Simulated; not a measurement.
# BiF4, HSE06 with spin-orbit coupling: a self-consistent calculation at fixed positions

Program: an electronic-structure code (development build), plane waves with its own PAW datasets. The cell is a crystal's, with a point defect. It was generated, and needn't be a real material.

## Input

Lengths are in Å, energies in eV and positions fractional. Keys for the starting density, mixing and convergence are left out.

```yaml
crystal:
  lattice:
    - [-0.001752, 0.000946, 4.242358]
    - [3.236511, -3.234345, 2.119122]
    - [3.235797, 3.23188, -2.121794]
  atoms:
    - { symbol: Bi, position: [0.01189, 0.994154, 0.998513] }
    - { symbol: F, position: [0.090061, 0.192207, 0.381846] }
    - { symbol: F, position: [0.279111, 0.620275, 0.186828] }
    - { symbol: F, position: [0.91441, 0.800065, 0.619363] }
    - { symbol: F, position: [0.721382, 0.376542, 0.805727] }
kpoints:
  mp_grid: { grid: [3, 2, 2], shift: [0, 0, 0] }
magnetization:
  noncollinear: true
  spin_orbit: true
scf:
  occupations: { method: gaussian, width: 0.117 }
hamiltonian:
  pseudopotentials: { kind: paw_fr }
  xc: hse06
basis:
  ecutwfc: 420
```

## Result

The hybrid ran on the mesh above. Its free energy and density were then corrected to a 5×4×4 mesh, by adding the change that a PBE run showed between the two meshes.

- Free energy: -15639.9559 eV per cell, -3127.9912 eV per atom (its zero depends on the PAW datasets)
- Valence electrons: 43
- k-points at the start of the run: 8
- Spin: spinor wavefunctions, with every site's spin moment under 0.01 μB

Electrons near each atom are the smooth valence density's integral over a sphere (radii in Å: Bi 1.40, F 0.96). The spheres may overlap, only waves up to 11 Å⁻¹ are summed, and the values aren't ionic charges.

| Atom | Electrons |
|---|---|
| Bi 1 | 13.25 |
| F 2 | 6.71 |
| F 3 | 6.74 |
| F 4 | 6.72 |
| F 5 | 6.72 |

Long-wave Fourier components of the smooth valence density, as its integral over the cell times exp(-iG·r), in electrons:

| h k l | d, Å | Re | Im |
|---|---|---|---|
| 0 1 0 | 4.577 | 5.48 | 0.38 |
| 0 0 1 | 4.573 | 5.71 | 0.25 |
| 1 0 -1 | 3.549 | 16.0 | -0.99 |
| 1 0 0 | 3.548 | 17.1 | -0.83 |
| 1 1 0 | 3.547 | 16.2 | -0.31 |
| 1 1 -1 | 3.546 | 15.9 | -0.27 |
| 0 1 1 | 3.236 | 2.47 | 0.31 |
| 0 1 -1 | 3.234 | 2.36 | 0.49 |
| 1 -1 -1 | 2.392 | -12.6 | -0.09 |
| 1 -1 0 | 2.391 | 8.03 | -0.90 |
| 1 0 -2 | 2.391 | 9.14 | -0.91 |
| 1 2 0 | 2.390 | -12.6 | -0.52 |
| 1 1 1 | 2.390 | 9.05 | 0.02 |
| 1 2 -1 | 2.390 | 8.93 | 0.23 |

A later search on this cell and these settings reached a lower state, so the state above isn't the ground state.
